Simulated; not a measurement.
# Zn4Tb2Hg, r2SCAN: a self-consistent calculation at fixed positions

Program: an electronic-structure code (development build), plane waves with its own PAW datasets. The cell is a crystal's, with a point defect. It was generated, and needn't be a real material.

## Input

Lengths are in Å, energies in eV and positions fractional. Keys for the starting density, mixing and convergence are left out.

```yaml
crystal:
  lattice:
    - [-2.435613, 3.853503, 4.174954]
    - [4.815485, 0.022516, -0.054137]
    - [2.4714, 3.927577, -4.223422]
  atoms:
    - { symbol: Zn, position: [0.194072, 0.182239, 0.905986] }
    - { symbol: Zn, position: [0.600528, 0.171977, 0.277754] }
    - { symbol: Zn, position: [0.794156, 0.822978, 0.14598] }
    - { symbol: Zn, position: [0.370282, 0.84811, 0.702825] }
    - { symbol: Tb, position: [0.767286, 0.499643, 0.703971] }
    - { symbol: Tb, position: [0.18408, 0.467108, 0.303126] }
    - { symbol: Hg, position: [0.472022, 0.534495, 0.973205] }
kpoints:
  mp_grid: { grid: [3, 4, 3], shift: [0.0, 0.0, 0.0] }
magnetization:
  spin_polarized: false
scf:
  occupations: { method: fermi_dirac }
  lower_state_search: standard
hamiltonian:
  pseudopotentials: { kind: paw }
  xc: r2scan
basis:
  ecutwfc: 500
```

## Result

- Free energy: -47027.4727 eV per cell, -6718.2104 eV per atom (its zero depends on the PAW datasets)
- Energy extrapolated to zero smearing: -47027.2737 eV per cell
- Valence electrons: 106
- k-points at the start of the run: 19
- Spin: not polarised

Electrons near each atom are the smooth valence density's integral over a sphere (radii in Å: Zn 1.40, Tb 1.40, Hg 1.40). The spheres may overlap, only waves up to 11 Å⁻¹ are summed, and the values aren't ionic charges.

| Atom | Electrons |
|---|---|
| Zn 1 | 12.15 |
| Zn 2 | 11.47 |
| Zn 3 | 11.48 |
| Zn 4 | 12.35 |
| Tb 5 | 16.72 |
| Tb 6 | 16.70 |
| Hg 7 | 19.94 |

Long-wave Fourier components of the smooth valence density, as its integral over the cell times exp(-iG·r), in electrons:

| h k l | d, Å | Re | Im |
|---|---|---|---|
| 0 0 1 | 5.725 | 17.7 | 0.24 |
| 1 0 0 | 5.655 | -18.2 | -2.97 |
| 1 -1 -1 | 4.210 | 12.0 | 5.32 |
| 1 0 -1 | 4.171 | -9.39 | 2.12 |
| 0 1 0 | 4.130 | -24.2 | -0.41 |
| 0 1 1 | 4.111 | -10.2 | -1.99 |
| 1 -1 0 | 4.077 | 10.6 | 3.76 |
| 1 0 1 | 3.890 | -8.87 | -8.38 |
| 1 -1 -2 | 2.966 | 39.4 | 2.18 |
| 2 -1 -1 | 2.934 | -31.5 | -9.74 |
| 0 1 -1 | 2.898 | 4.33 | 3.52 |
| 1 1 0 | 2.891 | -4.93 | -2.67 |
| 0 1 2 | 2.878 | 20.5 | -5.54 |
| 0 0 2 | 2.862 | -20.5 | 2.72 |

This state isn't known to be the ground state.
